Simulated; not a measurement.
# PdCo, r2SCAN: a self-consistent calculation at fixed positions

Program: an electronic-structure code (development build), plane waves with its own PAW datasets. The cell is a known structure type with other elements put in, then strained and with its atoms displaced. It was generated, and needn't be a real material.

## Input

Lengths are in Å, energies in eV and positions fractional. Keys for the starting density, mixing and convergence are left out.

```yaml
crystal:
  lattice:
    - [3.107203, -0.00708, 0.020436]
    - [-0.00708, 3.076403, 0.00658]
    - [0.020436, 0.00658, 3.075759]
  atoms:
    - { symbol: Pd, position: [0.509983, 0.50066, 0.462291] }
    - { symbol: Co, position: [0.964408, 0.003563, 0.982609] }
kpoints:
  mp_grid: { grid: [6, 6, 6], shift: [0.5, 0.0, 0.5] }
magnetization:
  spin_polarized: false
scf:
  occupations: { method: fermi_dirac, width: 0.1394 }
  lower_state_search: "off"
hamiltonian:
  pseudopotentials: { kind: paw }
  xc: r2scan
basis:
  ecutwfc: 500
```

## Result

- Free energy: -12115.9387 eV per cell, -6057.9694 eV per atom (its zero depends on the PAW datasets)
- Energy extrapolated to zero smearing: -12115.7661 eV per cell
- Valence electrons: 35
- k-points at the start of the run: 108
- Spin: not polarised

Electrons near each atom are the smooth valence density's integral over a sphere (radii in Å: Pd 1.40, Co 1.39). The spheres may overlap, only waves up to 11 Å⁻¹ are summed, and the values aren't ionic charges.

| Atom | Electrons |
|---|---|
| Pd 1 | 17.26 |
| Co 2 | 16.44 |

Long-wave Fourier components of the smooth valence density, as its integral over the cell times exp(-iG·r), in electrons:

| h k l | d, Å | Re | Im |
|---|---|---|---|
| 1 0 0 | 3.107 | 0.54 | 3.61 |
| 0 1 0 | 3.076 | 0.86 | -0.24 |
| 0 0 1 | 3.075 | 1.12 | -1.41 |
| 1 0 1 | 2.200 | 18.1 | 4.84 |
| 1 -1 0 | 2.191 | 18.4 | 2.02 |
| 1 1 0 | 2.181 | 18.4 | 1.50 |
| 0 1 1 | 2.180 | 18.3 | 2.81 |
| 1 0 -1 | 2.171 | 18.1 | -1.28 |
| 0 1 -1 | 2.170 | 18.2 | -3.32 |
| 1 -1 1 | 1.790 | 2.07 | 1.92 |
| 1 1 1 | 1.790 | 2.19 | 1.60 |
| 1 -1 -1 | 1.779 | 2.71 | 2.94 |
| 1 1 -1 | 1.769 | 2.78 | 2.58 |
| 2 0 0 | 1.554 | 11.3 | 2.65 |

This state isn't known to be the ground state.
